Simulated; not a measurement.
# Pt3ISe, PBE with spin-orbit coupling: a self-consistent calculation at fixed positions

Program: an electronic-structure code (development build), plane waves with its own PAW datasets. The cell is a known structure type with other elements put in, at an estimated volume. It was generated, and needn't be a real material.

## Input

Lengths are in Å, energies in eV and positions fractional. Keys for the starting density, mixing and convergence are left out.

```yaml
crystal:
  lattice:
    - [4.784621, 0.0, 0.0]
    - [0.0, 4.784621, 0.0]
    - [0.0, 0.0, 4.784621]
  atoms:
    - { symbol: Pt, position: [0.515, 0.399, 0.016] }
    - { symbol: Pt, position: [0.016, 0.515, 0.399] }
    - { symbol: Pt, position: [0.399, 0.016, 0.515] }
    - { symbol: I, position: [0.0, 0.0, 0.0] }
    - { symbol: Se, position: [0.536, 0.536, 0.536] }
kpoints:
  mp_grid: { grid: [4, 4, 4], shift: [0.0, 0.0, 0.0] }
magnetization:
  noncollinear: true
  spin_orbit: true
scf:
  occupations: { method: fermi_dirac }
hamiltonian:
  pseudopotentials: { kind: paw_fr }
  xc: pbe
basis:
  ecutwfc: 420
```

## Result

- Free energy: -50655.7121 eV per cell, -10131.1424 eV per atom (its zero depends on the PAW datasets)
- Energy extrapolated to zero smearing: -50655.6317 eV per cell
- Valence electrons: 87
- k-points at the start of the run: 14
- Spin: spinor wavefunctions, with every site's spin moment under 0.01 μB

Electrons near each atom are the smooth valence density's integral over a sphere (radii in Å: Pt 1.40, I 1.40, Se 1.40). The spheres may overlap, only waves up to 11 Å⁻¹ are summed, and the values aren't ionic charges.

| Atom | Electrons |
|---|---|
| Pt 1 | 16.87 |
| Pt 2 | 16.87 |
| Pt 3 | 16.87 |
| I 4 | 14.91 |
| Se 5 | 15.57 |

Long-wave Fourier components of the smooth valence density, as its integral over the cell times exp(-iG·r), in electrons:

| h k l | d, Å | Re | Im |
|---|---|---|---|
| 0 0 1 | 4.785 | -11.3 | -5.69 |
| 0 1 0 | 4.785 | -11.3 | -5.69 |
| 1 0 0 | 4.785 | -11.3 | -5.69 |
| 0 1 1 | 3.383 | 9.58 | -2.71 |
| 0 1 -1 | 3.383 | 10.6 | -15.9 |
| 1 0 1 | 3.383 | 9.58 | -2.71 |
| 1 0 -1 | 3.383 | 10.6 | 15.9 |
| 1 1 0 | 3.383 | 9.58 | -2.71 |
| 1 -1 0 | 3.383 | 10.6 | -15.9 |
| 1 1 1 | 2.762 | 28.4 | 19.2 |
| 1 1 -1 | 2.762 | 22.2 | 6.77 |
| 1 -1 1 | 2.762 | 22.2 | 6.77 |
| 1 -1 -1 | 2.762 | 22.2 | -6.77 |
| 0 0 2 | 2.392 | 35.4 | 0.75 |

This state isn't known to be the ground state.
